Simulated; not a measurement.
# BYbRu3, PBE: a self-consistent calculation at fixed positions

Program: an electronic-structure code (development build), plane waves with its own PAW datasets. The cell is a known structure type with other elements put in, then strained and with its atoms displaced. It was generated, and needn't be a real material.

## Input

Lengths are in Å, energies in eV and positions fractional. Keys for the starting density, mixing and convergence are left out.

```yaml
crystal:
  lattice:
    - [4.145633, -0.002579, -0.000723]
    - [-0.002579, 4.146829, -0.002173]
    - [-0.000723, -0.002173, 4.14618]
  atoms:
    - { symbol: B, position: [0.485427, 0.500995, 0.480605] }
    - { symbol: Yb, position: [0.007335, 0.001895, 0.036945] }
    - { symbol: Ru, position: [0.024822, 0.497012, 0.529457] }
    - { symbol: Ru, position: [0.518364, 0.008323, 0.491772] }
    - { symbol: Ru, position: [0.49594, 0.503516, 0.002176] }
kpoints:
  mp_grid: { grid: [4, 4, 4], shift: [0.0, 0.0, 0.0] }
magnetization:
  spin_polarized: false
scf:
  occupations: { method: fermi_dirac }
  lower_state_search: "off"
hamiltonian:
  pseudopotentials: { kind: paw }
  xc: pbe
basis:
  ecutwfc: 420
```

## Result

- Free energy: -31587.2744 eV per cell, -6317.4549 eV per atom (its zero depends on the PAW datasets)
- Energy extrapolated to zero smearing: -31587.1256 eV per cell
- Valence electrons: 75
- k-points at the start of the run: 36
- Spin: not polarised

Electrons near each atom are the smooth valence density's integral over a sphere (radii in Å: B 1.15, Yb 1.40, Ru 1.40). The spheres may overlap, only waves up to 11 Å⁻¹ are summed, and the values aren't ionic charges.

| Atom | Electrons |
|---|---|
| B 1 | 3.77 |
| Yb 2 | 22.27 |
| Ru 3 | 15.42 |
| Ru 4 | 15.38 |
| Ru 5 | 15.39 |

Long-wave Fourier components of the smooth valence density, as its integral over the cell times exp(-iG·r), in electrons:

| h k l | d, Å | Re | Im |
|---|---|---|---|
| 0 1 0 | 4.147 | 5.10 | -0.82 |
| 0 0 1 | 4.146 | 4.82 | -3.25 |
| 1 0 0 | 4.146 | 5.02 | -1.90 |
| 1 -1 0 | 2.934 | 8.20 | 2.31 |
| 0 1 -1 | 2.934 | 7.52 | 6.34 |
| 1 0 -1 | 2.932 | 7.66 | 0.74 |
| 1 0 1 | 2.931 | 7.94 | -1.65 |
| 0 1 1 | 2.930 | 7.45 | -4.95 |
| 1 1 0 | 2.930 | 8.26 | 2.13 |
| 1 -1 1 | 2.395 | 34.6 | -6.39 |
| 1 -1 -1 | 2.394 | 35.2 | 2.43 |
| 1 1 -1 | 2.394 | 35.2 | 1.28 |
| 1 1 1 | 2.392 | 34.5 | -7.55 |
| 0 2 0 | 2.073 | 31.1 | -0.98 |

This state isn't known to be the ground state.
